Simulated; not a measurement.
# C2HgN2Se2, a composed functional: a self-consistent calculation at fixed positions

Program: an electronic-structure code (development build), plane waves with its own PAW datasets. The cell is a known structure type with other elements put in, then strained and with its atoms displaced. It was generated, and needn't be a real material.

## Input

Lengths are in Å, energies in eV and positions fractional. Keys for the starting density, mixing and convergence are left out.

```yaml
crystal:
  lattice:
    - [-0.000641, 4.251577, -0.010194]
    - [5.762542, -2.126651, 0.004833]
    - [0.627672, 0.016066, -6.763403]
  atoms:
    - { symbol: C, position: [0.266923, 0.521963, 0.772342] }
    - { symbol: C, position: [0.731406, 0.487204, 0.225095] }
    - { symbol: Hg, position: [0.971266, 0.003709, 0.985336] }
    - { symbol: "N", position: [0.354993, 0.697879, 0.876591] }
    - { symbol: "N", position: [0.656121, 0.287893, 0.150628] }
    - { symbol: Se, position: [0.118298, 0.27163, 0.664236] }
    - { symbol: Se, position: [0.881925, 0.744655, 0.318948] }
kpoints:
  mp_grid: { grid: [5, 3, 3], shift: [0.5, 0.5, 0.5] }
magnetization:
  spin_polarized: false
scf:
  occupations: { method: fermi_dirac }
  lower_state_search: "off"
hamiltonian:
  pseudopotentials: { kind: paw }
  xc:
    exchange: { pbe: { weight: 1.0, kappa: 1.069, mu: 0.1679 } }
    correlation: pbesol
basis:
  ecutwfc: 420
```

## Result

- Free energy: -25907.9237 eV per cell, -3701.1320 eV per atom (its zero depends on the PAW datasets)
- Energy extrapolated to zero smearing: -25907.9236 eV per cell
- Valence electrons: 70
- k-points at the start of the run: 23
- Spin: not polarised

Electrons near each atom are the smooth valence density's integral over a sphere (radii in Å: C 1.06, Hg 1.40, N 1.02, Se 1.40). The spheres may overlap, only waves up to 11 Å⁻¹ are summed, and the values aren't ionic charges.

| Atom | Electrons |
|---|---|
| C 1 | 4.50 |
| C 2 | 4.48 |
| Hg 3 | 18.47 |
| N 4 | 4.96 |
| N 5 | 4.94 |
| Se 6 | 15.44 |
| Se 7 | 15.45 |

Long-wave Fourier components of the smooth valence density, as its integral over the cell times exp(-iG·r), in electrons:

| h k l | d, Å | Re | Im |
|---|---|---|---|
| 0 0 1 | 6.763 | 11.4 | 0.39 |
| 0 1 0 | 5.737 | 5.64 | -0.21 |
| 0 1 1 | 4.590 | 31.1 | 1.49 |
| 0 1 -1 | 4.188 | -2.01 | 1.07 |
| 1 -1 0 | 3.988 | 25.0 | 4.18 |
| 1 0 0 | 3.986 | 27.8 | 2.83 |
| 1 0 1 | 3.490 | 26.1 | 3.90 |
| 1 -1 -1 | 3.477 | 30.0 | 1.64 |
| 1 -1 1 | 3.394 | -21.8 | 2.63 |
| 0 0 2 | 3.382 | -5.54 | 1.23 |
| 1 0 -1 | 3.380 | -20.4 | 1.98 |
| 0 1 2 | 3.039 | -6.52 | 1.82 |
| 0 2 0 | 2.869 | -10.2 | 0.87 |
| 1 -2 0 | 2.845 | 0.42 | 0.19 |

This state isn't known to be the ground state.
